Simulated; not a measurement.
# Tl3H3K3, HSE06: a self-consistent calculation at fixed positions

Program: an electronic-structure code (development build), plane waves with its own PAW datasets. The cell is a known structure type with other elements put in, then strained and with its atoms displaced. It was generated, and needn't be a real material.

## Input

Lengths are in Å, energies in eV and positions fractional. Keys for the starting density, mixing and convergence are left out.

```yaml
crystal:
  lattice:
    - [3.947144, 6.821765, -0.023464]
    - [-3.876733, 6.781113, 0.003332]
    - [-0.013136, -0.005698, 3.833632]
  atoms:
    - { symbol: Tl, position: [0.252419, 0.734091, 0.975051] }
    - { symbol: Tl, position: [0.762871, 0.995506, 0.015366] }
    - { symbol: Tl, position: [0.008423, 0.220445, 0.999335] }
    - { symbol: H, position: [0.003256, 0.982026, 0.445202] }
    - { symbol: H, position: [0.340109, 0.336399, 0.972704] }
    - { symbol: H, position: [0.679305, 0.657029, 0.060288] }
    - { symbol: K, position: [0.577781, 0.417747, 0.474743] }
    - { symbol: K, position: [0.393075, 0.995751, 0.541336] }
    - { symbol: K, position: [0.002259, 0.590355, 0.474921] }
kpoints:
  mp_grid: { grid: [2, 2, 3], shift: [0, 0, 0] }
magnetization:
  spin_polarized: false
scf:
  occupations: { method: fermi_dirac, width: 0.072 }
hamiltonian:
  pseudopotentials: { kind: paw }
  xc: hse06
basis:
  ecutwfc: 420
```

## Result

The hybrid ran on the mesh above. Its free energy and density were then corrected to a 3×3×5 mesh, by adding the change that a PBE run showed between the two meshes.

- Free energy: -39003.8509 eV per cell, -4333.7612 eV per atom (its zero depends on the PAW datasets)
- Valence electrons: 69
- k-points at the start of the run: 8
- Spin: not polarised

Electrons near each atom are the smooth valence density's integral over a sphere (radii in Å: Tl 1.40, H 0.66, K 1.40). The spheres may overlap, only waves up to 11 Å⁻¹ are summed, and the values aren't ionic charges.

| Atom | Electrons |
|---|---|
| Tl 1 | 11.30 |
| Tl 2 | 11.27 |
| Tl 3 | 11.28 |
| H 4 | 0.54 |
| H 5 | 0.55 |
| H 6 | 0.55 |
| K 7 | 7.89 |
| K 8 | 7.88 |
| K 9 | 7.88 |

Long-wave Fourier components of the smooth valence density, as its integral over the cell times exp(-iG·r), in electrons:

| h k l | d, Å | Re | Im |
|---|---|---|---|
| 1 0 0 | 6.812 | 6.84 | -1.87 |
| 1 1 0 | 6.801 | 8.68 | 0.66 |
| 0 1 0 | 6.752 | 6.59 | 1.08 |
| 2 1 0 | 3.941 | -14.1 | -4.27 |
| 1 -1 0 | 3.912 | -9.81 | 5.87 |
| 1 2 0 | 3.905 | -14.4 | 1.93 |
| 0 0 1 | 3.834 | 8.98 | -0.25 |
| 2 0 0 | 3.406 | 2.06 | 1.38 |
| 2 2 0 | 3.401 | 0.99 | 0.98 |
| 0 2 0 | 3.376 | 3.62 | -3.76 |
| 1 0 -1 | 3.352 | 6.54 | 1.92 |
| 1 1 -1 | 3.344 | 8.93 | 1.16 |
| 0 1 1 | 3.340 | 9.94 | 1.58 |
| 1 1 1 | 3.335 | 12.3 | 0.74 |

This state isn't known to be the ground state.
